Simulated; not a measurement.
# Mg2F4, PBE: a self-consistent calculation at fixed positions

Program: an electronic-structure code (development build), plane waves with its own PAW datasets. The cell is strained, with displaced atoms. It was generated, and needn't be a real material.

## Input

Lengths are in Å, energies in eV and positions fractional. Keys for the starting density, mixing and convergence are left out.

```yaml
crystal:
  lattice:
    - [4.773522, -0.20367, -0.014787]
    - [-0.20367, 4.717834, -0.088344]
    - [-0.009762, -0.058322, 3.082866]
  atoms:
    - { symbol: Mg, position: [0.97131, 0.001776, 0.02197] }
    - { symbol: Mg, position: [0.497885, 0.495474, 0.503044] }
    - { symbol: F, position: [0.305767, 0.30676, 0.998745] }
    - { symbol: F, position: [0.18505, 0.791399, 0.527336] }
    - { symbol: F, position: [0.709957, 0.683937, 0.995963] }
    - { symbol: F, position: [0.786774, 0.201632, 0.505695] }
kpoints:
  mp_grid: { grid: [4, 4, 6], shift: [0.0, 0.5, 0.0] }
magnetization:
  spin_polarized: false
scf:
  occupations: { method: fermi_dirac }
  lower_state_search: "off"
hamiltonian:
  pseudopotentials: { kind: paw }
  xc: pbe
basis:
  ecutwfc: 420
```

## Result

- Free energy: -7090.7954 eV per cell, -1181.7992 eV per atom (its zero depends on the PAW datasets)
- Energy extrapolated to zero smearing: -7090.7954 eV per cell
- Valence electrons: 48
- k-points at the start of the run: 48
- Spin: not polarised

Electrons near each atom are the smooth valence density's integral over a sphere (radii in Å: Mg 1.40, F 0.96). The spheres may overlap, only waves up to 11 Å⁻¹ are summed, and the values aren't ionic charges.

| Atom | Electrons |
|---|---|
| Mg 1 | 9.67 |
| Mg 2 | 9.73 |
| F 3 | 6.78 |
| F 4 | 6.73 |
| F 5 | 6.80 |
| F 6 | 6.76 |

Long-wave Fourier components of the smooth valence density, as its integral over the cell times exp(-iG·r), in electrons:

| h k l | d, Å | Re | Im |
|---|---|---|---|
| 1 0 0 | 4.760 | 0.10 | 1.88 |
| 0 1 0 | 4.702 | -1.26 | -0.36 |
| 1 -1 0 | 3.499 | 16.8 | -0.29 |
| 1 1 0 | 3.210 | 16.9 | 2.99 |
| 0 0 1 | 3.081 | 0.04 | 0.51 |
| 0 1 -1 | 2.623 | 7.38 | 0.87 |
| 1 0 -1 | 2.597 | 6.26 | 1.76 |
| 1 0 1 | 2.576 | 7.64 | 0.38 |
| 0 1 1 | 2.533 | 5.81 | -0.79 |
| 2 0 0 | 2.380 | -2.88 | 1.88 |
| 0 2 0 | 2.351 | -1.91 | -0.51 |
| 1 -1 1 | 2.338 | 17.4 | -0.31 |
| 1 -1 -1 | 2.288 | 15.9 | 2.35 |
| 1 1 -1 | 2.259 | -16.2 | -0.14 |

This state isn't known to be the ground state.
